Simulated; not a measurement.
# La2Pd2K2O6, r2SCAN +U: a self-consistent calculation at fixed positions

Program: an electronic-structure code (development build), plane waves with its own PAW datasets. The cell matches entry 4307584 of the Crystallography Open Database, at 0.994 times its volume per atom.

## Input

Lengths are in Å, energies in eV and positions fractional. Keys for the starting density, mixing and convergence are left out.

```yaml
crystal:
  lattice:
    - [0.0, 3.976168, 0.0]
    - [6.698407, -1.988084, 0.0]
    - [2.002965, 0.0, -7.152612]
  atoms:
    - { symbol: La, position: [0.65026, 0.30052, 0.91728] }
    - { symbol: La, position: [0.34974, 0.69948, 0.08272] }
    - { symbol: Pd, position: [0.00608, 0.01216, 0.22541] }
    - { symbol: Pd, position: [0.99392, 0.98784, 0.77459] }
    - { symbol: K, position: [0.35744, 0.71488, 0.5652] }
    - { symbol: K, position: [0.64256, 0.28512, 0.4348] }
    - { symbol: O, position: [0.8345, 0.669, 0.8642] }
    - { symbol: O, position: [0.1655, 0.331, 0.1358] }
    - { symbol: O, position: [0.4941, 0.9882, 0.797] }
    - { symbol: O, position: [0.5059, 0.0118, 0.203] }
    - { symbol: O, position: [0.151, 0.302, 0.7138] }
    - { symbol: O, position: [0.849, 0.698, 0.2862] }
kpoints:
  mp_grid: { grid: [5, 3, 3], shift: [0.0, 0.5, 0.5] }
magnetization:
  spin_polarized: false
scf:
  occupations: { method: fermi_dirac, width: 0.0121 }
  lower_state_search: "off"
hamiltonian:
  pseudopotentials: { kind: paw }
  xc: r2scan
  hubbard:
    projectors: all-electron-ortho-atomic
    sites: [{ species: La, l: d, u_eff: 1.68 }]
basis:
  ecutwfc: 500
```

## Result

- Free energy: -33005.5783 eV per cell, -2750.4649 eV per atom (its zero depends on the PAW datasets)
- Energy extrapolated to zero smearing: -33005.5783 eV per cell
- Valence electrons: 112
- k-points at the start of the run: 23
- Spin: not polarised

Electrons near each atom are the smooth valence density's integral over a sphere (radii in Å: La 1.40, Pd 1.40, K 1.40, O 0.95). The spheres may overlap, only waves up to 11 Å⁻¹ are summed, and the values aren't ionic charges.

| Atom | Electrons |
|---|---|
| La 1 | 8.22 |
| La 2 | 8.22 |
| Pd 3 | 17.66 |
| Pd 4 | 17.66 |
| K 5 | 7.88 |
| K 6 | 7.88 |
| O 7 | 5.69 |
| O 8 | 5.69 |
| O 9 | 5.77 |
| O 10 | 5.77 |
| O 11 | 5.67 |
| O 12 | 5.67 |

Eigenvalues of the Hubbard occupation matrices (for one spin):

- La 1 5d: 0.12 0.14 0.16 0.18 0.19
- La 2 5d: 0.12 0.14 0.16 0.18 0.19

Long-wave Fourier components of the smooth valence density, as its integral over the cell times exp(-iG·r), in electrons:

| h k l | d, Å | Re | Im |
|---|---|---|---|
| 0 0 1 | 7.153 | 14.4 | 0.00 |
| 0 1 0 | 6.450 | 25.7 | 0.00 |
| 0 1 1 | 5.600 | 5.51 | 0.00 |
| 0 1 -1 | 4.253 | 3.06 | 0.00 |
| 1 0 0 | 3.800 | 13.8 | 0.00 |
| 1 -1 0 | 3.800 | 13.8 | 0.00 |
| 0 0 2 | 3.576 | -30.1 | 0.00 |
| 0 1 2 | 3.561 | -29.7 | 0.00 |
| 1 0 1 | 3.472 | 4.80 | 0.00 |
| 1 -1 -1 | 3.472 | 4.80 | 0.00 |
| 0 2 1 | 3.291 | 1.99 | 0.00 |
| 1 0 -1 | 3.250 | 3.96 | 0.00 |
| 1 -1 1 | 3.250 | 3.96 | 0.00 |
| 0 2 0 | 3.225 | 3.81 | 0.00 |

This state isn't known to be the ground state.
